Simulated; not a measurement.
# GeSc, a composed functional: a self-consistent calculation at fixed positions

Program: an electronic-structure code (development build), plane waves with its own PAW datasets. The cell is a known structure type with other elements put in, at an estimated volume. It was generated, and needn't be a real material.

## Input

Lengths are in Å, energies in eV and positions fractional. Keys for the starting density, mixing and convergence are left out.

```yaml
crystal:
  lattice:
    - [0.0, 2.66106, 2.66106]
    - [2.66106, 0.0, 2.66106]
    - [2.66106, 2.66106, 0.0]
  atoms:
    - { symbol: Ge, position: [0.5, 0.5, 0.5] }
    - { symbol: Sc, position: [0.0, 0.0, 0.0] }
kpoints:
  mp_grid: { grid: [6, 6, 6], shift: [0.0, 0.0, 0.0] }
magnetization:
  spin_polarized: false
scf:
  occupations: { method: fermi_dirac, width: 0.0389 }
  lower_state_search: "off"
hamiltonian:
  pseudopotentials: { kind: paw }
  xc: { exchange: b88, correlation: pbe }
basis:
  ecutwfc: 420
```

## Result

- Free energy: -6447.1020 eV per cell, -3223.5510 eV per atom (its zero depends on the PAW datasets)
- Energy extrapolated to zero smearing: -6447.0997 eV per cell
- Valence electrons: 25
- k-points at the start of the run: 16
- Spin: not polarised

Electrons near each atom are the smooth valence density's integral over a sphere (radii in Å: Ge 1.40, Sc 1.40). The spheres may overlap, only waves up to 11 Å⁻¹ are summed, and the values aren't ionic charges.

| Atom | Electrons |
|---|---|
| Ge 1 | 13.23 |
| Sc 2 | 9.77 |

Long-wave Fourier components of the smooth valence density, as the integral over the cell of the density times exp(-iG·r), in electrons:

| h k l | d, Å | Re | Im |
|---|---|---|---|
| 0 0 1 | 3.073 | -3.38 | 0.00 |
| 0 1 0 | 3.073 | -3.38 | 0.00 |
| 1 0 0 | 3.073 | -3.38 | 0.00 |
| 1 1 1 | 3.073 | -3.38 | 0.00 |
| 0 1 1 | 2.661 | 14.7 | 0.00 |
| 1 0 1 | 2.661 | 14.7 | 0.00 |
| 1 1 0 | 2.661 | 14.7 | 0.00 |
| 0 1 -1 | 1.882 | 10.7 | 0.00 |
| 1 0 -1 | 1.882 | 10.7 | 0.00 |
| 1 1 2 | 1.882 | 10.7 | 0.00 |
| 1 -1 0 | 1.882 | 10.7 | 0.00 |
| 1 2 1 | 1.882 | 10.7 | 0.00 |
| 2 1 1 | 1.882 | 10.7 | 0.00 |
| 0 1 2 | 1.605 | -3.14 | 0.00 |

This state isn't known to be the ground state.
